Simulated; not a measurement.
# Au3Hg3La3, r2SCAN: a self-consistent calculation at fixed positions

Program: an electronic-structure code (development build), plane waves with its own PAW datasets. The cell is a known structure type with other elements put in, then strained and with its atoms displaced. It was generated, and needn't be a real material.

## Input

Lengths are in Å, energies in eV and positions fractional. Keys for the starting density, mixing and convergence are left out.

```yaml
crystal:
  lattice:
    - [7.661507, -0.025854, -0.000586]
    - [-3.853144, 6.784143, 0.010637]
    - [-0.000307, 0.006255, 4.077613]
  atoms:
    - { symbol: Au, position: [0.99401, 0.995989, 0.000221] }
    - { symbol: Hg, position: [0.741701, 0.990001, 0.483127] }
    - { symbol: Hg, position: [0.258393, 0.25114, 0.488063] }
    - { symbol: Hg, position: [0.994722, 0.739303, 0.488142] }
    - { symbol: Au, position: [0.318965, 0.657346, 0.515235] }
    - { symbol: Au, position: [0.667327, 0.334146, 0.508055] }
    - { symbol: La, position: [0.410469, 0.008129, 0.010831] }
    - { symbol: La, position: [0.601542, 0.601745, 0.99994] }
    - { symbol: La, position: [0.995154, 0.399823, 0.01003] }
kpoints:
  mp_grid: { grid: [3, 3, 5], shift: [0.5, 0.0, 0.5] }
magnetization:
  spin_polarized: false
scf:
  occupations: { method: methfessel_paxton, width: 0.1595 }
  lower_state_search: "off"
hamiltonian:
  pseudopotentials: { kind: paw }
  xc: r2scan
basis:
  ecutwfc: 500
```

## Result

- Free energy: -99774.4079 eV per cell, -11086.0453 eV per atom (its zero depends on the PAW datasets)
- Energy extrapolated to zero smearing: -99774.4061 eV per cell
- Valence electrons: 150
- k-points at the start of the run: 23
- Spin: not polarised

Electrons near each atom are the smooth valence density's integral over a sphere (radii in Å: Au 1.40, Hg 1.40, La 1.40). The spheres may overlap, only waves up to 11 Å⁻¹ are summed, and the values aren't ionic charges.

| Atom | Electrons |
|---|---|
| Au 1 | 18.01 |
| Hg 2 | 18.74 |
| Hg 3 | 18.72 |
| Hg 4 | 18.73 |
| Au 5 | 18.00 |
| Au 6 | 18.03 |
| La 7 | 8.21 |
| La 8 | 8.22 |
| La 9 | 8.23 |

Long-wave Fourier components of the smooth valence density, as its integral over the cell times exp(-iG·r), in electrons:

| h k l | d, Å | Re | Im |
|---|---|---|---|
| 0 1 0 | 6.771 | 10.4 | 0.66 |
| 1 -1 0 | 6.687 | 11.6 | -0.97 |
| 1 0 0 | 6.649 | 11.9 | 1.37 |
| 0 0 1 | 4.078 | -42.1 | -2.60 |
| 1 -2 0 | 3.901 | 22.1 | 18.6 |
| 1 1 0 | 3.878 | 16.2 | 21.7 |
| 2 -1 0 | 3.831 | 18.5 | -16.3 |
| 0 1 1 | 3.498 | 10.7 | -2.86 |
| 0 1 -1 | 3.488 | 11.9 | 2.24 |
| 1 -1 -1 | 3.484 | 10.1 | 2.53 |
| 1 -1 1 | 3.479 | 9.85 | -0.48 |
| 1 0 1 | 3.478 | 10.5 | -0.79 |
| 1 0 -1 | 3.474 | 8.73 | 2.84 |
| 0 2 0 | 3.385 | -4.68 | -0.40 |

This state isn't known to be the ground state.
